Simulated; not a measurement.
# Cr2Sb2, a composed functional: a self-consistent calculation at fixed positions

Program: an electronic-structure code (development build), plane waves with its own PAW datasets. The cell matches entry 9008889 of the Crystallography Open Database, at 1.010 times its volume per atom.

## Input

Lengths are in Å, energies in eV and positions fractional. Keys for the starting density, mixing and convergence are left out.

```yaml
crystal:
  lattice:
    - [2.060995, 3.569746, 0.0]
    - [-2.060995, 3.569746, 0.0]
    - [0.0, 0.0, 5.458527]
  atoms:
    - { symbol: Cr, position: [0.0, 0.0, 0.0], spin: 3.0 }
    - { symbol: Cr, position: [0.0, 0.0, 0.5], spin: -3.0 }
    - { symbol: Sb, position: [0.33333, 0.33334, 0.25] }
    - { symbol: Sb, position: [0.66666, 0.66667, 0.75] }
kpoints:
  mp_grid: { grid: [5, 5, 4], shift: [0.0, 0.0, 0.5] }
magnetization:
  spin_polarized: true
scf:
  occupations: { method: fermi_dirac }
hamiltonian:
  pseudopotentials: { kind: paw }
  xc: { exchange: r2scan, correlation: pbe }
basis:
  ecutwfc: 500
```

## Result

- Free energy: -19762.8443 eV per cell, -4940.7111 eV per atom (its zero depends on the PAW datasets)
- Energy extrapolated to zero smearing: -19762.8186 eV per cell
- Valence electrons: 58
- k-points at the start of the run: 14
- Spin: collinear
- Total spin moment of the cell: about 0.0 μB

Electrons near each atom are the smooth valence density's integral over a sphere (radii in Å: Cr 1.40, Sb 1.40). The spheres may overlap, only waves up to 11 Å⁻¹ are summed, and the values aren't ionic charges. The spin moments are the program's own, from other spheres that don't overlap.

| Atom | Electrons | Spin moment, μB |
|---|---|---|
| Cr 1 | 13.31 | 3.16 |
| Cr 2 | 13.31 | -3.16 |
| Sb 3 | 13.29 | 0.00 |
| Sb 4 | 13.29 | 0.00 |

Long-wave Fourier components of the smooth valence density, as its integral over the cell times exp(-iG·r), in electrons:

| h k l | d, Å | Re | Im |
|---|---|---|---|
| 1 0 0 | 3.570 | 10.7 | 0.00 |
| 0 1 0 | 3.570 | 10.7 | 0.00 |
| 1 1 0 | 3.570 | 10.7 | 0.00 |
| 1 0 1 | 2.988 | -15.3 | 0.00 |
| 1 0 -1 | 2.988 | 15.3 | 0.00 |
| 0 1 1 | 2.988 | -15.3 | 0.00 |
| 0 1 -1 | 2.988 | 15.3 | 0.00 |
| 1 1 1 | 2.988 | 15.3 | 0.00 |
| 1 1 -1 | 2.988 | -15.3 | 0.00 |
| 0 0 2 | 2.729 | 1.07 | 0.00 |
| 1 0 2 | 2.168 | 20.8 | 0.00 |
| 1 0 -2 | 2.168 | 20.8 | 0.00 |
| 0 1 2 | 2.168 | 20.8 | 0.00 |
| 0 1 -2 | 2.168 | 20.8 | 0.00 |

This state isn't known to be the ground state.
